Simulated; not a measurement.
# ScF6RhGa2, PBE: a self-consistent calculation at fixed positions

Program: an electronic-structure code (development build), plane waves with its own PAW datasets. The cell is a known structure type with other elements put in, at an estimated volume. It was generated, and needn't be a real material.

## Input

Lengths are in Å, energies in eV and positions fractional. Keys for the starting density, mixing and convergence are left out.

```yaml
crystal:
  lattice:
    - [0.0, 3.899061, 3.899061]
    - [3.899061, 0.0, 3.899061]
    - [3.899061, 3.899061, 0.0]
  atoms:
    - { symbol: Sc, position: [0.5, 0.5, 0.5] }
    - { symbol: F, position: [0.776, 0.224, 0.224] }
    - { symbol: F, position: [0.224, 0.776, 0.224] }
    - { symbol: F, position: [0.224, 0.776, 0.776] }
    - { symbol: F, position: [0.776, 0.224, 0.776] }
    - { symbol: F, position: [0.224, 0.224, 0.776] }
    - { symbol: F, position: [0.776, 0.776, 0.224] }
    - { symbol: Rh, position: [0.0, 0.0, 0.0] }
    - { symbol: Ga, position: [0.25, 0.25, 0.25] }
    - { symbol: Ga, position: [0.75, 0.75, 0.75] }
kpoints:
  mp_grid: { grid: [4, 4, 4], shift: [0.0, 0.0, 0.0] }
magnetization:
  spin_polarized: false
scf:
  occupations: { method: fermi_dirac }
  lower_state_search: "off"
hamiltonian:
  pseudopotentials: { kind: paw }
  xc: pbe
basis:
  ecutwfc: 420
```

## Result

- Free energy: -20948.8816 eV per cell, -2094.8882 eV per atom (its zero depends on the PAW datasets)
- Energy extrapolated to zero smearing: -20948.7709 eV per cell
- Valence electrons: 96
- k-points at the start of the run: 8
- Spin: not polarised

Electrons near each atom are the smooth valence density's integral over a sphere (radii in Å: Sc 1.40, F 0.96, Rh 1.40, Ga 1.40). The spheres may overlap, only waves up to 11 Å⁻¹ are summed, and the values aren't ionic charges.

| Atom | Electrons |
|---|---|
| Sc 1 | 9.75 |
| F 2 | 6.89 |
| F 3 | 6.89 |
| F 4 | 6.89 |
| F 5 | 6.89 |
| F 6 | 6.89 |
| F 7 | 6.89 |
| Rh 8 | 19.69 |
| Ga 9 | 11.70 |
| Ga 10 | 11.70 |

Long-wave Fourier components of the smooth valence density, as its integral over the cell times exp(-iG·r), in electrons:

| h k l | d, Å | Re | Im |
|---|---|---|---|
| 0 0 1 | 4.502 | 11.4 | 0.00 |
| 0 1 0 | 4.502 | 11.4 | 0.00 |
| 1 0 0 | 4.502 | 11.4 | 0.00 |
| 1 1 1 | 4.502 | 11.4 | 0.00 |
| 0 1 1 | 3.899 | 12.3 | 0.00 |
| 1 0 1 | 3.899 | 12.3 | 0.00 |
| 1 1 0 | 3.899 | 12.3 | 0.00 |
| 0 1 -1 | 2.757 | 23.7 | 0.00 |
| 1 0 -1 | 2.757 | 23.7 | 0.00 |
| 1 1 2 | 2.757 | 23.7 | 0.00 |
| 1 2 1 | 2.757 | 23.7 | 0.00 |
| 1 -1 0 | 2.757 | 23.7 | 0.00 |
| 2 1 1 | 2.757 | 23.7 | 0.00 |
| 0 1 2 | 2.351 | 2.02 | 0.00 |

This state isn't known to be the ground state.
